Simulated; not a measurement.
# Cu2GeCdS4, a composed functional +U: a self-consistent calculation at fixed positions

Program: an electronic-structure code (development build), plane waves with its own PAW datasets. The cell is a known structure type with other elements put in, then strained and with its atoms displaced. It was generated, and needn't be a real material.

## Input

Lengths are in Å, energies in eV and positions fractional. Keys for the starting density, mixing and convergence are left out.

```yaml
crystal:
  lattice:
    - [0.000511, 5.516979, 0.001378]
    - [5.513377, 0.000511, 0.000646]
    - [2.756308, 2.757388, -5.430061]
  atoms:
    - { symbol: Cu, position: [0.230363, 0.759666, 0.504085] }
    - { symbol: Cu, position: [0.711875, 0.254438, 0.509384] }
    - { symbol: Ge, position: [0.498895, 0.496084, 0.003287] }
    - { symbol: Cd, position: [0.004231, 0.024112, 0.007688] }
    - { symbol: S, position: [0.382019, 0.377926, 0.784474] }
    - { symbol: S, position: [0.645111, 0.121883, 0.237235] }
    - { symbol: S, position: [0.866395, 0.896066, 0.726924] }
    - { symbol: S, position: [0.106209, 0.653463, 0.252366] }
kpoints:
  mp_grid: { grid: [4, 4, 4], shift: [0.0, 0.0, 0.0] }
magnetization:
  spin_polarized: false
scf:
  occupations: { method: fermi_dirac }
  lower_state_search: "off"
hamiltonian:
  pseudopotentials: { kind: paw }
  xc: { exchange: r2scan, correlation: pbesol }
  hubbard:
    projectors: all-electron-ortho-atomic
    sites: [{ species: Cu, l: d, u_eff: 6.28 }]
basis:
  ecutwfc: 500
```

## Result

- Free energy: -29492.7184 eV per cell, -3686.5898 eV per atom (its zero depends on the PAW datasets)
- Energy extrapolated to zero smearing: -29492.7176 eV per cell
- Valence electrons: 96
- k-points at the start of the run: 36
- Spin: not polarised

Electrons near each atom are the smooth valence density's integral over a sphere (radii in Å: Cu 1.40, Ge 1.40, Cd 1.40, S 1.32). The spheres may overlap, only waves up to 11 Å⁻¹ are summed, and the values aren't ionic charges.

| Atom | Electrons |
|---|---|
| Cu 1 | 18.53 |
| Cu 2 | 18.58 |
| Ge 3 | 12.92 |
| Cd 4 | 19.20 |
| S 5 | 5.62 |
| S 6 | 5.56 |
| S 7 | 5.38 |
| S 8 | 5.44 |

Eigenvalues of the Hubbard occupation matrices (for one spin):

- Cu 1 3d: 0.98 0.99 0.99 0.99 0.99
- Cu 2 3d: 0.98 0.99 0.99 0.99 0.99

Long-wave Fourier components of the smooth valence density, as the integral over the cell of the density times exp(-iG·r), in electrons:

| h k l | d, Å | Re | Im |
|---|---|---|---|
| 0 0 1 | 5.431 | -4.65 | 0.24 |
| 1 0 0 | 4.920 | 3.68 | 0.20 |
| 1 0 1 | 4.918 | 5.48 | -2.77 |
| 0 1 0 | 4.917 | 6.54 | -2.62 |
| 0 1 1 | 4.916 | 4.84 | -5.04 |
| 1 1 1 | 3.900 | -6.14 | -5.99 |
| 1 -1 0 | 3.900 | -5.24 | -5.43 |
| 1 1 0 | 3.169 | 54.0 | 13.4 |
| 1 -1 -1 | 3.168 | 53.3 | -0.93 |
| 1 -1 1 | 3.167 | 52.3 | 17.4 |
| 1 1 2 | 3.167 | 52.1 | -13.4 |
| 1 0 -1 | 3.028 | 5.07 | 0.68 |
| 0 1 -1 | 3.027 | 1.92 | -2.47 |
| 1 0 2 | 3.026 | 4.56 | -3.14 |

This state isn't known to be the ground state.
